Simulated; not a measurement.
# Na2Au2F4, PBE: a self-consistent calculation at fixed positions

Program: an electronic-structure code (development build), plane waves with its own PAW datasets. The cell is a known structure type with other elements put in, then strained and with its atoms displaced. It was generated, and needn't be a real material.

## Input

Lengths are in Å, energies in eV and positions fractional. Keys for the starting density, mixing and convergence are left out.

```yaml
crystal:
  lattice:
    - [4.05861, -0.029684, -0.054858]
    - [2.072636, -5.899695, -0.02257]
    - [0.080056, 0.004858, -5.932369]
  atoms:
    - { symbol: Na, position: [0.335347, 0.357292, 0.740654] }
    - { symbol: Na, position: [0.679541, 0.638178, 0.270065] }
    - { symbol: Au, position: [0.982118, 0.034236, 0.754715] }
    - { symbol: Au, position: [0.076182, 0.972892, 0.272622] }
    - { symbol: F, position: [0.125975, 0.750647, 0.00152] }
    - { symbol: F, position: [0.863554, 0.250929, 0.501732] }
    - { symbol: F, position: [0.907995, 0.2342, 0.987327] }
    - { symbol: F, position: [0.107522, 0.763753, 0.50372] }
kpoints:
  mp_grid: { grid: [5, 3, 3], shift: [0.0, 0.0, 0.0] }
magnetization:
  spin_polarized: false
scf:
  occupations: { method: methfessel_paxton, width: 0.0218 }
  lower_state_search: "off"
hamiltonian:
  pseudopotentials: { kind: paw }
  xc: pbe
basis:
  ecutwfc: 420
```

## Result

- Free energy: -32499.5326 eV per cell, -4062.4416 eV per atom (its zero depends on the PAW datasets)
- Energy extrapolated to zero smearing: -32499.5327 eV per cell
- Valence electrons: 84
- k-points at the start of the run: 23
- Spin: not polarised

Electrons near each atom are the smooth valence density's integral over a sphere (radii in Å: Na 1.40, Au 1.40, F 0.96). The spheres may overlap, only waves up to 11 Å⁻¹ are summed, and the values aren't ionic charges.

| Atom | Electrons |
|---|---|
| Na 1 | 8.25 |
| Na 2 | 8.25 |
| Au 3 | 18.43 |
| Au 4 | 18.25 |
| F 5 | 6.70 |
| F 6 | 6.77 |
| F 7 | 6.82 |
| F 8 | 6.80 |

Long-wave Fourier components of the smooth valence density, as its integral over the cell times exp(-iG·r), in electrons:

| h k l | d, Å | Re | Im |
|---|---|---|---|
| 0 0 1 | 5.931 | -3.31 | 0.87 |
| 0 1 0 | 5.884 | 23.6 | -0.82 |
| 0 1 -1 | 4.181 | -18.1 | -0.77 |
| 0 1 1 | 4.173 | 16.8 | -0.40 |
| 1 1 0 | 3.853 | 38.5 | -5.60 |
| 1 0 0 | 3.818 | 37.3 | -4.77 |
| 1 1 1 | 3.269 | -16.2 | 1.60 |
| 1 0 1 | 3.249 | 4.61 | 0.02 |
| 1 1 -1 | 3.195 | 13.3 | -1.17 |
| 1 0 -1 | 3.173 | -4.67 | -2.62 |
| 0 0 2 | 2.965 | -14.2 | 5.23 |
| 0 2 0 | 2.942 | -2.66 | -1.05 |
| 1 2 0 | 2.841 | 19.5 | -5.18 |
| 1 -1 0 | 2.800 | 18.5 | -3.91 |

This state isn't known to be the ground state.
